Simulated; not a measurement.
# Ni4Th2, PBE: a self-consistent calculation at fixed positions

Program: an electronic-structure code (development build), plane waves with its own PAW datasets. The cell is strained, with displaced atoms. It was generated, and needn't be a real material.

## Input

Lengths are in Å, energies in eV and positions fractional. Keys for the starting density, mixing and convergence are left out.

```yaml
crystal:
  lattice:
    - [2.036956, 3.556703, -0.015519]
    - [-2.026975, 3.533609, 4.101561]
    - [1.936094, -3.515801, 4.038633]
  atoms:
    - { symbol: Ni, position: [0.295911, 0.412801, 0.053721] }
    - { symbol: Ni, position: [0.331143, 0.928485, 0.596065] }
    - { symbol: Ni, position: [0.660634, 0.095961, 0.396236] }
    - { symbol: Ni, position: [0.623737, 0.586096, 0.903352] }
    - { symbol: Th, position: [0.963137, 0.025732, 0.995402] }
    - { symbol: Th, position: [0.001076, 0.466728, 0.500127] }
kpoints:
  mp_grid: { grid: [5, 4, 4], shift: [0.0, 0.0, 0.5] }
magnetization:
  spin_polarized: false
scf:
  occupations: { method: fermi_dirac }
  lower_state_search: "off"
hamiltonian:
  pseudopotentials: { kind: paw }
  xc: pbe
basis:
  ecutwfc: 420
```

## Result

- Free energy: -49828.4875 eV per cell, -8304.7479 eV per atom (its zero depends on the PAW datasets)
- Energy extrapolated to zero smearing: -49828.3792 eV per cell
- Valence electrons: 96
- k-points at the start of the run: 40
- Spin: not polarised

Electrons near each atom are the smooth valence density's integral over a sphere (radii in Å: Ni 1.38, Th 1.40). The spheres may overlap, only waves up to 11 Å⁻¹ are summed, and the values aren't ionic charges.

| Atom | Electrons |
|---|---|
| Ni 1 | 17.83 |
| Ni 2 | 17.74 |
| Ni 3 | 17.78 |
| Ni 4 | 17.77 |
| Th 5 | 8.52 |
| Th 6 | 8.51 |

Long-wave Fourier components of the smooth valence density, as the integral over the cell of the density times exp(-iG·r), in electrons:

| h k l | d, Å | Re | Im |
|---|---|---|---|
| 0 1 0 | 5.340 | 0.31 | -5.32 |
| 0 0 1 | 5.224 | 2.39 | 3.53 |
| 0 1 1 | 4.069 | -48.6 | -2.16 |
| 1 0 -1 | 3.672 | -4.89 | 0.88 |
| 1 1 0 | 3.649 | -0.29 | -0.72 |
| 1 1 -1 | 3.540 | -20.1 | 0.92 |
| 1 0 0 | 3.518 | -19.5 | -3.01 |
| 0 1 -1 | 3.471 | -17.1 | 3.30 |
| 1 -1 -1 | 2.685 | 31.0 | 2.94 |
| 1 2 0 | 2.677 | 31.0 | 2.70 |
| 0 2 0 | 2.670 | 29.8 | -1.61 |
| 1 0 -2 | 2.665 | 32.6 | -0.07 |
| 1 1 1 | 2.638 | 31.2 | 4.79 |
| 0 0 2 | 2.612 | 27.5 | 4.48 |

This state isn't known to be the ground state. Spin polarisation was switched off, and a magnetic state may lie much lower.
